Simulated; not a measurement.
# Cs4W2As4, r2SCAN0: a self-consistent calculation at fixed positions

Program: an electronic-structure code (development build), plane waves with its own PAW datasets. The cell is a known structure type with other elements put in, then strained and with its atoms displaced. It was generated, and needn't be a real material.

## Input

Lengths are in Å, energies in eV and positions fractional. Keys for the starting density, mixing and convergence are left out.

```yaml
crystal:
  lattice:
    - [0.006314, -0.009502, 6.771197]
    - [7.190134, -3.856552, 3.397537]
    - [6.910305, 3.338136, -3.384228]
  atoms:
    - { symbol: Cs, position: [0.347448, 0.016754, 0.683319] }
    - { symbol: Cs, position: [0.697093, 0.981012, 0.325472] }
    - { symbol: Cs, position: [0.177373, 0.710361, 0.011817] }
    - { symbol: Cs, position: [0.858841, 0.321544, 0.996333] }
    - { symbol: W, position: [0.273775, 0.507896, 0.480714] }
    - { symbol: W, position: [0.716071, 0.480756, 0.494523] }
    - { symbol: As, position: [0.363733, 0.73909, 0.460934] }
    - { symbol: As, position: [0.769588, 0.171807, 0.64376] }
    - { symbol: As, position: [0.211959, 0.384328, 0.819665] }
    - { symbol: As, position: [0.776642, 0.656511, 0.195726] }
kpoints:
  mp_grid: { grid: [2, 2, 2], shift: [0, 0, 0] }
magnetization:
  spin_polarized: false
scf:
  occupations: { method: fermi_dirac }
hamiltonian:
  pseudopotentials: { kind: paw }
  xc: r2scan0
basis:
  ecutwfc: 500
```

## Result

The hybrid ran on the mesh above. Its free energy and density were then corrected to a 4×3×3 mesh, by adding the change that an r2SCAN run showed between the two meshes.

- Free energy: -62985.3161 eV per cell, -6298.5316 eV per atom (its zero depends on the PAW datasets)
- Valence electrons: 124
- k-points at the start of the run: 8
- Spin: not polarised

Electrons near each atom are the smooth valence density's integral over a sphere (radii in Å: Cs 1.40, W 1.40, As 1.40). The spheres may overlap, only waves up to 11 Å⁻¹ are summed, and the values aren't ionic charges.

| Atom | Electrons |
|---|---|
| Cs 1 | 6.72 |
| Cs 2 | 6.71 |
| Cs 3 | 6.75 |
| Cs 4 | 6.71 |
| W 5 | 12.24 |
| W 6 | 12.33 |
| As 7 | 14.47 |
| As 8 | 14.24 |
| As 9 | 13.91 |
| As 10 | 14.12 |

Long-wave Fourier components of the smooth valence density, as its integral over the cell times exp(-iG·r), in electrons:

| h k l | d, Å | Re | Im |
|---|---|---|---|
| 0 1 1 | 7.035 | 37.8 | 0.76 |
| 0 1 0 | 6.591 | -27.5 | 3.59 |
| 0 0 1 | 6.204 | -27.2 | 4.93 |
| 1 1 0 | 6.106 | 6.70 | -1.37 |
| 1 0 -1 | 6.097 | 3.07 | -3.80 |
| 1 1 -1 | 4.930 | -14.8 | -2.91 |
| 1 0 0 | 4.916 | -4.59 | 3.21 |
| 1 2 0 | 4.141 | 16.1 | 0.23 |
| 1 -1 -1 | 4.128 | 21.7 | -1.00 |
| 0 2 1 | 4.067 | -27.3 | 11.3 |
| 1 0 -2 | 3.941 | -32.6 | -8.63 |
| 1 1 1 | 3.938 | -28.9 | 9.73 |
| 1 2 1 | 3.859 | 3.98 | 2.83 |
| 1 -1 -2 | 3.853 | -1.47 | -0.44 |

This state isn't known to be the ground state.
